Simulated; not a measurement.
# Na4HgP2, PBE: a self-consistent calculation at fixed positions

Program: an electronic-structure code (development build), plane waves with its own PAW datasets. The cell is a known structure type with other elements put in, at an estimated volume, with no exact symmetry. It was generated, and needn't be a real material.

## Input

Lengths are in Å, energies in eV and positions fractional. Keys for the starting density, mixing and convergence are left out.

```yaml
crystal:
  lattice:
    - [5.01874675, 0.02796691, -0.05846683]
    - [-2.48515306, 4.38557437, -0.01469508]
    - [-0.11517476, -3.01894949, 8.63409616]
  atoms:
    - { symbol: Na, position: [0.219309, 0.420838, 0.595704] }
    - { symbol: Na, position: [0.717825, 0.52286, 0.384739] }
    - { symbol: Hg, position: [0.962094, 0.024832, 0.028604] }
    - { symbol: P, position: [0.076659, 0.190783, 0.301497] }
    - { symbol: P, position: [0.952492, 0.802176, 0.710202] }
    - { symbol: Na, position: [0.430182, 0.761555, 0.239612] }
    - { symbol: Na, position: [0.612308, 0.178157, 0.789553] }
kpoints:
  mp_grid: { grid: [4, 4, 2], shift: [0.5, 0.5, 0.0] }
magnetization:
  spin_polarized: false
scf:
  occupations: { method: fermi_dirac }
hamiltonian:
  pseudopotentials: { kind: paw }
  xc: pbe
basis:
  ecutwfc: 420
```

## Result

- Free energy: -21272.1540 eV per cell, -3038.8791 eV per atom (its zero depends on the PAW datasets)
- Energy extrapolated to zero smearing: -21272.1522 eV per cell
- Valence electrons: 66
- k-points at the start of the run: 16
- Spin: not polarised

Electrons near each atom are the smooth valence density's integral over a sphere (radii in Å: Na 1.40, Hg 1.40, P 1.39). The spheres may overlap, only waves up to 11 Å⁻¹ are summed, and the values aren't ionic charges.

| Atom | Electrons |
|---|---|
| Na 1 | 8.35 |
| Na 2 | 8.32 |
| Hg 3 | 18.62 |
| P 4 | 4.54 |
| P 5 | 4.24 |
| Na 6 | 8.30 |
| Na 7 | 8.26 |

Long-wave Fourier components of the smooth valence density, as its integral over the cell times exp(-iG·r), in electrons:

| h k l | d, Å | Re | Im |
|---|---|---|---|
| 0 0 1 | 8.602 | 5.07 | -4.22 |
| 0 1 -1 | 4.350 | 16.1 | -2.15 |
| 0 0 2 | 4.301 | -1.41 | -2.01 |
| 1 0 0 | 4.296 | 8.63 | 4.80 |
| 1 -1 0 | 4.285 | 13.0 | 9.16 |
| 1 0 -1 | 4.185 | 11.7 | 4.76 |
| 0 1 0 | 4.138 | 7.20 | -4.13 |
| 1 -1 1 | 4.100 | 13.1 | -1.50 |
| 0 1 -2 | 3.668 | 3.76 | -0.21 |
| 1 -1 -1 | 3.617 | 1.25 | 10.5 |
| 1 0 1 | 3.574 | 10.3 | 5.50 |
| 1 0 -2 | 3.389 | 33.6 | 9.48 |
| 0 1 1 | 3.316 | 34.6 | 0.04 |
| 1 -1 2 | 3.304 | 33.9 | -2.88 |

This state isn't known to be the ground state.
